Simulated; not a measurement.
# Mg6Sn4, a composed functional: a self-consistent calculation at fixed positions

Program: an electronic-structure code (development build), plane waves with its own PAW datasets. The cell is a known structure type with other elements put in, at an estimated volume. It was generated, and needn't be a real material.

## Input

Lengths are in Å, energies in eV and positions fractional. Keys for the starting density, mixing and convergence are left out.

```yaml
crystal:
  lattice:
    - [6.240878, 0.0, 0.0]
    - [0.0, 6.240878, 0.0]
    - [0.0, 0.0, 6.240878]
  atoms:
    - { symbol: Mg, position: [0.0, 0.5, 0.5] }
    - { symbol: Mg, position: [0.0, 0.5, 0.0] }
    - { symbol: Mg, position: [0.5, 0.0, 0.5] }
    - { symbol: Mg, position: [0.0, 0.0, 0.5] }
    - { symbol: Mg, position: [0.5, 0.0, 0.0] }
    - { symbol: Mg, position: [0.5, 0.5, 0.0] }
    - { symbol: Sn, position: [0.25, 0.25, 0.25] }
    - { symbol: Sn, position: [0.25, 0.75, 0.75] }
    - { symbol: Sn, position: [0.75, 0.75, 0.25] }
    - { symbol: Sn, position: [0.75, 0.25, 0.75] }
kpoints:
  mp_grid: { grid: [2, 2, 2], shift: [0, 0, 0] }
magnetization:
  spin_polarized: false
scf:
  occupations: { method: fermi_dirac, width: 0.0308 }
hamiltonian:
  pseudopotentials: { kind: paw }
  xc:
    exchange: pbe
    correlation: pbe
    exx: { coeff: 0.37, omega: 0.339 }
basis:
  ecutwfc: 420
```

## Result

The hybrid ran on the mesh above. Its free energy and density were then corrected to a 3×3×3 mesh, by adding the change that a PBE run showed between the two meshes.

- Free energy: -35664.3747 eV per cell, -3566.4375 eV per atom (its zero depends on the PAW datasets)
- Valence electrons: 116
- k-points at the start of the run: 4
- Spin: not polarised

Electrons near each atom are the smooth valence density's integral over a sphere (radii in Å: Mg 1.40, Sn 1.40). The spheres may overlap, only waves up to 11 Å⁻¹ are summed, and the values aren't ionic charges.

| Atom | Electrons |
|---|---|
| Mg 1 | 9.13 |
| Mg 2 | 9.13 |
| Mg 3 | 9.13 |
| Mg 4 | 9.13 |
| Mg 5 | 9.13 |
| Mg 6 | 9.13 |
| Sn 7 | 12.50 |
| Sn 8 | 12.50 |
| Sn 9 | 12.50 |
| Sn 10 | 12.50 |

Long-wave Fourier components of the smooth valence density, as its integral over the cell times exp(-iG·r), in electrons:

| h k l | d, Å | Re | Im |
|---|---|---|---|
| 0 1 1 | 4.413 | -16.4 | 0.00 |
| 0 1 -1 | 4.413 | -16.4 | 0.00 |
| 1 0 1 | 4.413 | -16.4 | 0.00 |
| 1 0 -1 | 4.413 | -16.4 | 0.00 |
| 1 1 0 | 4.413 | -16.4 | 0.00 |
| 1 -1 0 | 4.413 | -16.4 | 0.00 |
| 1 1 1 | 3.603 | 0.00 | 37.8 |
| 1 1 -1 | 3.603 | 0.00 | -37.8 |
| 1 -1 1 | 3.603 | 0.00 | -37.8 |
| 1 -1 -1 | 3.603 | 0.00 | 37.8 |
| 0 0 2 | 3.120 | 9.39 | 0.00 |
| 0 2 0 | 3.120 | 9.39 | 0.00 |
| 2 0 0 | 3.120 | 9.39 | 0.00 |
| 1 1 2 | 2.548 | -12.9 | 0.00 |

This state isn't known to be the ground state.
